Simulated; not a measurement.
# W4Mg4, PBE: a self-consistent calculation at fixed positions

Program: an electronic-structure code (development build), plane waves with its own PAW datasets. The cell is strained, with displaced atoms. It was generated, and needn't be a real material.

## Input

Lengths are in Å, energies in eV and positions fractional. Keys for the starting density, mixing and convergence are left out.

```yaml
crystal:
  lattice:
    - [9.60094, 0.020314, -0.120995]
    - [0.012284, 5.864434, -0.091857]
    - [-0.03453, -0.079785, 5.050676]
  atoms:
    - { symbol: W, position: [0.989559, 0.146647, 0.263204] }
    - { symbol: W, position: [0.502693, 0.186482, 0.248594] }
    - { symbol: W, position: [0.00572, 0.808171, 0.739555] }
    - { symbol: W, position: [0.50216, 0.797036, 0.711561] }
    - { symbol: Mg, position: [0.228697, 0.687686, 0.249711] }
    - { symbol: Mg, position: [0.762535, 0.698784, 0.237122] }
    - { symbol: Mg, position: [0.245005, 0.355194, 0.756362] }
    - { symbol: Mg, position: [0.751416, 0.332448, 0.767407] }
kpoints:
  mp_grid: { grid: [2, 3, 4], shift: [0.0, 0.5, 0.0] }
magnetization:
  spin_polarized: false
scf:
  occupations: { method: fermi_dirac, width: 0.0236 }
  lower_state_search: "off"
hamiltonian:
  pseudopotentials: { kind: paw }
  xc: pbe
basis:
  ecutwfc: 420
```

## Result

- Free energy: -49211.5676 eV per cell, -6151.4459 eV per atom (its zero depends on the PAW datasets)
- Energy extrapolated to zero smearing: -49211.5555 eV per cell
- Valence electrons: 96
- k-points at the start of the run: 14
- Spin: not polarised

Electrons near each atom are the smooth valence density's integral over a sphere (radii in Å: W 1.40, Mg 1.40). The spheres may overlap, only waves up to 11 Å⁻¹ are summed, and the values aren't ionic charges.

| Atom | Electrons |
|---|---|
| W 1 | 11.73 |
| W 2 | 11.68 |
| W 3 | 11.74 |
| W 4 | 11.69 |
| Mg 5 | 8.63 |
| Mg 6 | 8.61 |
| Mg 7 | 8.61 |
| Mg 8 | 8.60 |

Long-wave Fourier components of the smooth valence density, as its integral over the cell times exp(-iG·r), in electrons:

| h k l | d, Å | Re | Im |
|---|---|---|---|
| 1 0 0 | 9.600 | 2.38 | 0.84 |
| 0 1 0 | 5.862 | 3.27 | 3.95 |
| 0 0 1 | 5.048 | -2.19 | -0.34 |
| 1 1 0 | 5.012 | 3.62 | 4.50 |
| 1 -1 0 | 4.995 | 0.83 | -0.60 |
| 2 0 0 | 4.800 | 9.14 | -1.32 |
| 1 0 -1 | 4.504 | -0.21 | 2.23 |
| 1 0 1 | 4.433 | 2.05 | 0.09 |
| 0 1 -1 | 3.886 | 3.16 | 3.93 |
| 0 1 1 | 3.767 | -6.81 | -8.80 |
| 2 1 0 | 3.721 | 30.3 | 1.21 |
| 2 -1 0 | 3.707 | 26.4 | 0.64 |
| 1 1 -1 | 3.624 | -3.12 | 2.13 |
| 1 -1 1 | 3.580 | -2.78 | -3.74 |

This state isn't known to be the ground state.
